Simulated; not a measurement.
# Cd4Br8, PBE: a self-consistent calculation at fixed positions

Program: an electronic-structure code (development build), plane waves with its own PAW datasets. The cell is a slab in vacuum. It was generated, and needn't be a real material.

## Input

Lengths are in Å, energies in eV and positions fractional. Keys for the starting density, mixing and convergence are left out.

```yaml
crystal:
  lattice:
    - [9.104351, 0.0, 0.0]
    - [0.016806, -4.614301, 0.0]
    - [0.0, 0.0, 16.406211]
  atoms:
    - { symbol: Cd, position: [0.097742, 0.250929, 0.33144] }
    - { symbol: Cd, position: [0.895639, 0.725398, 0.066159] }
    - { symbol: Cd, position: [0.584734, 0.747013, 0.307242] }
    - { symbol: Cd, position: [0.408479, 0.235021, 0.095887] }
    - { symbol: Br, position: [0.074252, 0.207439, 0.139659] }
    - { symbol: Br, position: [0.938669, 0.795902, 0.264176] }
    - { symbol: Br, position: [0.571536, 0.755801, 0.035122] }
    - { symbol: Br, position: [0.439126, 0.279375, 0.371936] }
    - { symbol: Br, position: [0.797475, 0.253292, 0.423747] }
    - { symbol: Br, position: [0.163106, 0.76568, 0.447397] }
    - { symbol: Br, position: [0.330004, 0.746855, 0.200255] }
    - { symbol: Br, position: [0.668565, 0.202068, 0.184567] }
kpoints:
  mp_grid: { grid: [2, 4, 1], shift: [0.0, 0.5, 0.0] }
magnetization:
  spin_polarized: false
scf:
  occupations: { method: fermi_dirac }
  lower_state_search: "off"
hamiltonian:
  pseudopotentials: { kind: paw }
  xc: pbe
basis:
  ecutwfc: 420
```

## Result

- Free energy: -55287.7650 eV per cell, -4607.3137 eV per atom (its zero depends on the PAW datasets)
- Energy extrapolated to zero smearing: -55287.6560 eV per cell
- Valence electrons: 136
- k-points at the start of the run: 4
- Spin: not polarised

Electrons near each atom are the smooth valence density's integral over a sphere (radii in Å: Cd 1.40, Br 1.40). The spheres may overlap, only waves up to 11 Å⁻¹ are summed, and the values aren't ionic charges.

| Atom | Electrons |
|---|---|
| Cd 1 | 18.38 |
| Cd 2 | 18.41 |
| Cd 3 | 18.38 |
| Cd 4 | 18.45 |
| Br 5 | 5.96 |
| Br 6 | 6.02 |
| Br 7 | 6.00 |
| Br 8 | 5.97 |
| Br 9 | 5.90 |
| Br 10 | 5.92 |
| Br 11 | 6.03 |
| Br 12 | 6.04 |

Long-wave Fourier components of the smooth valence density, as its integral over the cell times exp(-iG·r), in electrons:

| h k l | d, Å | Re | Im |
|---|---|---|---|
| 0 0 1 | 16.406 | 15.4 | -91.0 |
| 1 0 0 | 9.104 | -2.80 | 0.58 |
| 0 0 2 | 8.203 | -7.16 | -3.85 |
| 1 0 1 | 7.961 | -8.27 | 10.2 |
| 1 0 -1 | 7.961 | -4.81 | 2.73 |
| 1 0 2 | 6.094 | 6.31 | 8.60 |
| 1 0 -2 | 6.094 | 3.70 | -2.49 |
| 0 0 3 | 5.469 | 25.6 | -33.7 |
| 1 0 3 | 4.688 | -1.74 | 3.86 |
| 1 0 -3 | 4.688 | 4.88 | 10.1 |
| 0 1 0 | 4.614 | 2.24 | 0.22 |
| 2 0 0 | 4.552 | 25.9 | -1.52 |
| 0 1 1 | 4.442 | -2.47 | 5.04 |
| 0 1 -1 | 4.442 | 3.94 | 9.97 |

This state isn't known to be the ground state.
